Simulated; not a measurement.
# Te6TiRb2K, a composed functional: a self-consistent calculation at fixed positions

Program: an electronic-structure code (development build), plane waves with its own PAW datasets. The cell is a known structure type with other elements put in, at an estimated volume. It was generated, and needn't be a real material.

## Input

Lengths are in Å, energies in eV and positions fractional. Keys for the starting density, mixing and convergence are left out.

```yaml
crystal:
  lattice:
    - [0.0, 5.228982, 5.228982]
    - [5.228982, 0.0, 5.228982]
    - [5.228982, 5.228982, 0.0]
  atoms:
    - { symbol: Te, position: [0.7807, 0.2193, 0.2193] }
    - { symbol: Te, position: [0.2193, 0.7807, 0.2193] }
    - { symbol: Te, position: [0.2193, 0.7807, 0.7807] }
    - { symbol: Te, position: [0.7807, 0.2193, 0.7807] }
    - { symbol: Te, position: [0.2193, 0.2193, 0.7807] }
    - { symbol: Te, position: [0.7807, 0.7807, 0.2193] }
    - { symbol: Ti, position: [0.0, 0.0, 0.0] }
    - { symbol: Rb, position: [0.25, 0.25, 0.25] }
    - { symbol: Rb, position: [0.75, 0.75, 0.75] }
    - { symbol: K, position: [0.5, 0.5, 0.5] }
kpoints:
  mp_grid: { grid: [2, 2, 2], shift: [0, 0, 0] }
magnetization:
  spin_polarized: false
scf:
  occupations: { method: fermi_dirac, width: 0.053 }
hamiltonian:
  pseudopotentials: { kind: paw }
  xc:
    exchange: hjs_pbesol
    correlation: pbesol
    exx: { coeff: 0.329, omega: 0.237 }
basis:
  ecutwfc: 420
```

## Result

The hybrid ran on the mesh above. Its free energy and density were then corrected to a 3×3×3 mesh, by adding the change that a PBEsol run showed between the two meshes.

- Free energy: -52094.3657 eV per cell, -5209.4366 eV per atom (its zero depends on the PAW datasets)
- Valence electrons: 135
- k-points at the start of the run: 3
- Spin: not polarised

Electrons near each atom are the smooth valence density's integral over a sphere (radii in Å: Te 1.40, Ti 1.40, Rb 1.40, K 1.40). The spheres may overlap, only waves up to 11 Å⁻¹ are summed, and the values aren't ionic charges.

| Atom | Electrons |
|---|---|
| Te 1 | 14.32 |
| Te 2 | 14.32 |
| Te 3 | 14.32 |
| Te 4 | 14.32 |
| Te 5 | 14.32 |
| Te 6 | 14.32 |
| Ti 7 | 12.78 |
| Rb 8 | 7.47 |
| Rb 9 | 7.47 |
| K 10 | 8.13 |

Long-wave Fourier components of the smooth valence density, as its integral over the cell times exp(-iG·r), in electrons:

| h k l | d, Å | Re | Im |
|---|---|---|---|
| 0 0 1 | 6.038 | 18.6 | 0.00 |
| 0 1 0 | 6.038 | 18.6 | 0.00 |
| 1 0 0 | 6.038 | 18.6 | 0.00 |
| 1 1 1 | 6.038 | 18.6 | 0.00 |
| 0 1 1 | 5.229 | 32.0 | 0.00 |
| 1 0 1 | 5.229 | 32.0 | 0.00 |
| 1 1 0 | 5.229 | 32.0 | 0.00 |
| 0 1 -1 | 3.697 | 6.03 | 0.00 |
| 1 0 -1 | 3.697 | 6.03 | 0.00 |
| 1 1 2 | 3.697 | 6.03 | 0.00 |
| 1 2 1 | 3.697 | 6.03 | 0.00 |
| 1 -1 0 | 3.697 | 6.03 | 0.00 |
| 2 1 1 | 3.697 | 6.03 | 0.00 |
| 0 1 2 | 3.153 | -0.71 | 0.00 |

This state isn't known to be the ground state.
